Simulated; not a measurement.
# SbRhMn, PBE: a self-consistent calculation at fixed positions

Program: an electronic-structure code (development build), plane waves with its own PAW datasets. The cell matches entry 1538780 of the Crystallography Open Database, at 0.977 times its volume per atom.

## Input

Lengths are in Å, energies in eV and positions fractional. Keys for the starting density, mixing and convergence are left out.

```yaml
crystal:
  lattice:
    - [0.0, 3.048865, 3.048865]
    - [3.048865, 0.0, 3.048865]
    - [3.048865, 3.048865, 0.0]
  atoms:
    - { symbol: Sb, position: [0.0, 0.0, 0.0] }
    - { symbol: Rh, position: [0.25, 0.25, 0.25] }
    - { symbol: Mn, position: [0.5, 0.5, 0.5] }
kpoints:
  mp_grid: { grid: [5, 5, 5], shift: [0.0, 0.0, 0.0] }
magnetization:
  spin_polarized: false
scf:
  occupations: { method: fermi_dirac }
  lower_state_search: "off"
hamiltonian:
  pseudopotentials: { kind: paw }
  xc: pbe
basis:
  ecutwfc: 420
```

## Result

- Free energy: -16785.5490 eV per cell, -5595.1830 eV per atom (its zero depends on the PAW datasets)
- Energy extrapolated to zero smearing: -16785.4162 eV per cell
- Valence electrons: 47
- k-points at the start of the run: 10
- Spin: not polarised

Electrons near each atom are the smooth valence density's integral over a sphere (radii in Å: Sb 1.40, Rh 1.40, Mn 1.40). The spheres may overlap, only waves up to 11 Å⁻¹ are summed, and the values aren't ionic charges.

| Atom | Electrons |
|---|---|
| Sb 1 | 13.23 |
| Rh 2 | 16.49 |
| Mn 3 | 14.29 |

Long-wave Fourier components of the smooth valence density, as its integral over the cell times exp(-iG·r), in electrons:

| h k l | d, Å | Re | Im |
|---|---|---|---|
| 0 0 1 | 3.521 | -1.37 | -12.1 |
| 0 1 0 | 3.521 | -1.37 | -12.1 |
| 1 0 0 | 3.521 | -1.37 | -12.1 |
| 1 1 1 | 3.521 | -1.37 | 12.1 |
| 0 1 1 | 3.049 | 8.59 | 0.00 |
| 1 0 1 | 3.049 | 8.59 | 0.00 |
| 1 1 0 | 3.049 | 8.59 | 0.00 |
| 0 1 -1 | 2.156 | 21.8 | 0.00 |
| 1 0 -1 | 2.156 | 21.8 | 0.00 |
| 1 1 2 | 2.156 | 21.8 | 0.00 |
| 1 -1 0 | 2.156 | 21.8 | 0.00 |
| 1 2 1 | 2.156 | 21.8 | 0.00 |
| 2 1 1 | 2.156 | 21.8 | 0.00 |
| 0 1 2 | 1.839 | -1.60 | 5.69 |

This state isn't known to be the ground state.
